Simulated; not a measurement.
# Si2F2O2, PBE0: a self-consistent calculation at fixed positions

Program: an electronic-structure code (development build), plane waves with its own PAW datasets. The cell is a known structure type with other elements put in, then strained and with its atoms displaced. It was generated, and needn't be a real material.

## Input

Lengths are in Å, energies in eV and positions fractional. Keys for the starting density, mixing and convergence are left out.

```yaml
crystal:
  lattice:
    - [3.373338, 0.019657, -0.071216]
    - [-1.669646, 3.007734, 0.058301]
    - [-1.799094, 1.03948, 5.591193]
  atoms:
    - { symbol: Si, position: [0.230998, 0.738902, 0.717724] }
    - { symbol: Si, position: [0.773732, 0.259149, 0.279598] }
    - { symbol: F, position: [0.403118, 0.625066, 0.122353] }
    - { symbol: F, position: [0.64551, 0.364659, 0.882566] }
    - { symbol: O, position: [0.144038, 0.900979, 0.359013] }
    - { symbol: O, position: [0.908334, 0.10974, 0.664628] }
kpoints:
  mp_grid: { grid: [4, 4, 2], shift: [0, 0, 0] }
magnetization:
  spin_polarized: false
scf:
  occupations: { method: fermi_dirac }
hamiltonian:
  pseudopotentials: { kind: paw }
  xc: pbe0
basis:
  ecutwfc: 420
```

## Result

The hybrid ran on the mesh above. Its free energy and density were then corrected to a 6×6×3 mesh, by adding the change that a PBE run showed between the two meshes.

- Free energy: -4019.7806 eV per cell, -669.9634 eV per atom (its zero depends on the PAW datasets)
- Valence electrons: 34
- k-points at the start of the run: 20
- Spin: not polarised

Electrons near each atom are the smooth valence density's integral over a sphere (radii in Å: Si 1.40, F 0.96, O 0.95). The spheres may overlap, only waves up to 11 Å⁻¹ are summed, and the values aren't ionic charges.

| Atom | Electrons |
|---|---|
| Si 1 | 3.67 |
| Si 2 | 3.56 |
| F 3 | 6.79 |
| F 4 | 6.79 |
| O 5 | 5.77 |
| O 6 | 5.76 |

Long-wave Fourier components of the smooth valence density, as its integral over the cell times exp(-iG·r), in electrons:

| h k l | d, Å | Re | Im |
|---|---|---|---|
| 0 0 1 | 5.544 | 2.22 | 0.28 |
| 0 1 0 | 2.961 | -0.43 | -0.52 |
| 1 -1 -1 | 2.906 | -0.89 | 0.85 |
| 1 0 0 | 2.897 | -1.01 | 0.14 |
| 0 1 1 | 2.851 | -1.13 | -0.05 |
| 1 0 -1 | 2.813 | -0.99 | 0.06 |
| 0 0 2 | 2.772 | -3.51 | 0.41 |
| 1 -1 0 | 2.724 | 0.01 | -0.10 |
| 1 -1 -2 | 2.446 | -16.3 | 1.30 |
| 0 1 -1 | 2.424 | -16.0 | -0.76 |
| 1 0 1 | 2.377 | -15.7 | 3.31 |
| 0 1 2 | 2.252 | 0.58 | 1.12 |
| 1 0 -2 | 2.244 | -0.35 | -0.63 |
| 1 -1 1 | 2.151 | -0.03 | 0.08 |

This state isn't known to be the ground state.
